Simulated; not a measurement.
# Ag5Ba, PBE: a self-consistent calculation at fixed positions

Program: an electronic-structure code (development build), plane waves with its own PAW datasets. The cell matches entry 1509909 of the Crystallography Open Database, at 1.005 times its volume per atom.

## Input

Lengths are in Å, energies in eV and positions fractional. Keys for the starting density, mixing and convergence are left out.

```yaml
crystal:
  lattice:
    - [5.730014, 0.0, 0.0]
    - [-2.865007, 4.962342, 0.0]
    - [0.0, 0.0, 4.653132]
  atoms:
    - { symbol: Ag, position: [0.5, 0.0, 0.5] }
    - { symbol: Ag, position: [0.5, 0.5, 0.5] }
    - { symbol: Ag, position: [0.0, 0.5, 0.5] }
    - { symbol: Ba, position: [0.0, 0.0, 0.0] }
    - { symbol: Ag, position: [0.3333, 0.6667, 0.0] }
    - { symbol: Ag, position: [0.6666, 0.3333, 0.0] }
kpoints:
  mp_grid: { grid: [4, 4, 4], shift: [0.0, 0.0, 0.0] }
magnetization:
  spin_polarized: false
scf:
  occupations: { method: fermi_dirac }
  lower_state_search: "off"
hamiltonian:
  pseudopotentials: { kind: paw }
  xc: pbe
basis:
  ecutwfc: 420
```

## Result

- Free energy: -43903.3528 eV per cell, -7317.2255 eV per atom (its zero depends on the PAW datasets)
- Energy extrapolated to zero smearing: -43903.3063 eV per cell
- Valence electrons: 105
- k-points at the start of the run: 21
- Spin: not polarised

Electrons near each atom are the smooth valence density's integral over a sphere (radii in Å: Ag 1.40, Ba 1.40). The spheres may overlap, only waves up to 11 Å⁻¹ are summed, and the values aren't ionic charges.

| Atom | Electrons |
|---|---|
| Ag 1 | 18.09 |
| Ag 2 | 18.09 |
| Ag 3 | 18.09 |
| Ba 4 | 7.38 |
| Ag 5 | 18.11 |
| Ag 6 | 18.11 |

Long-wave Fourier components of the smooth valence density, as its integral over the cell times exp(-iG·r), in electrons:

| h k l | d, Å | Re | Im |
|---|---|---|---|
| 0 1 0 | 4.962 | -26.0 | 0.00 |
| 1 0 0 | 4.962 | -26.0 | -0.01 |
| 1 -1 0 | 4.962 | -26.0 | -0.01 |
| 0 0 1 | 4.653 | -9.71 | 0.00 |
| 0 1 1 | 3.394 | 4.21 | 0.00 |
| 0 1 -1 | 3.394 | 4.21 | 0.00 |
| 1 0 1 | 3.394 | 4.21 | 0.00 |
| 1 0 -1 | 3.394 | 4.21 | 0.00 |
| 1 -1 1 | 3.394 | 4.21 | 0.00 |
| 1 -1 -1 | 3.394 | 4.21 | 0.00 |
| 1 1 0 | 2.865 | 15.3 | 0.01 |
| 1 -2 0 | 2.865 | 15.3 | 0.01 |
| 2 -1 0 | 2.865 | 15.3 | 0.02 |
| 0 2 0 | 2.481 | 23.7 | 0.00 |

This state isn't known to be the ground state.
